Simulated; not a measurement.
# FeO3Ba, HSE06: a self-consistent calculation at fixed positions

Program: an electronic-structure code (development build), plane waves with its own PAW datasets. The cell matches entry 4124844 of the Crystallography Open Database, at 0.972 times its volume per atom.

## Input

Lengths are in Å, energies in eV and positions fractional. Keys for the starting density, mixing and convergence are left out.

```yaml
crystal:
  lattice:
    - [3.981377, 0.0, 0.0]
    - [0.0, 3.981377, 0.0]
    - [0.0, 0.0, 3.981377]
  atoms:
    - { symbol: Fe, position: [0.5, 0.5, 0.5] }
    - { symbol: O, position: [0.5, 0.5, 0.0] }
    - { symbol: O, position: [0.0, 0.5, 0.5] }
    - { symbol: O, position: [0.5, 0.0, 0.5] }
    - { symbol: Ba, position: [0.0, 0.0, 0.0] }
kpoints:
  mp_grid: { grid: [3, 3, 3], shift: [0, 0, 0] }
magnetization:
  spin_polarized: false
scf:
  occupations: { method: gaussian, width: 0.1817 }
hamiltonian:
  pseudopotentials: { kind: paw }
  xc: hse06
basis:
  ecutwfc: 420
```

## Result

The hybrid ran on the mesh above. Its free energy and density were then corrected to a 5×5×5 mesh, by adding the change that a PBE run showed between the two meshes.

- Free energy: -12133.7623 eV per cell, -2426.7525 eV per atom (its zero depends on the PAW datasets)
- Valence electrons: 44
- k-points at the start of the run: 4
- Spin: not polarised

Electrons near each atom are the smooth valence density's integral over a sphere (radii in Å: Fe 1.40, O 0.95, Ba 1.40). The spheres may overlap, only waves up to 11 Å⁻¹ are summed, and the values aren't ionic charges.

| Atom | Electrons |
|---|---|
| Fe 1 | 16.13 |
| O 2 | 5.63 |
| O 3 | 5.63 |
| O 4 | 5.63 |
| Ba 5 | 7.39 |

Long-wave Fourier components of the smooth valence density, as its integral over the cell times exp(-iG·r), in electrons:

| h k l | d, Å | Re | Im |
|---|---|---|---|
| 0 0 1 | 3.981 | -12.7 | 0.00 |
| 0 1 0 | 3.981 | -12.7 | 0.00 |
| 1 0 0 | 3.981 | -12.7 | 0.00 |
| 0 1 1 | 2.815 | 9.50 | 0.00 |
| 0 1 -1 | 2.815 | 9.50 | 0.00 |
| 1 0 1 | 2.815 | 9.50 | 0.00 |
| 1 0 -1 | 2.815 | 9.50 | 0.00 |
| 1 1 0 | 2.815 | 9.50 | 0.00 |
| 1 -1 0 | 2.815 | 9.50 | 0.00 |
| 1 1 1 | 2.299 | 3.06 | 0.00 |
| 1 1 -1 | 2.299 | 3.06 | 0.00 |
| 1 -1 1 | 2.299 | 3.06 | 0.00 |
| 1 -1 -1 | 2.299 | 3.06 | 0.00 |
| 0 0 2 | 1.991 | 18.0 | 0.00 |

This state isn't known to be the ground state.
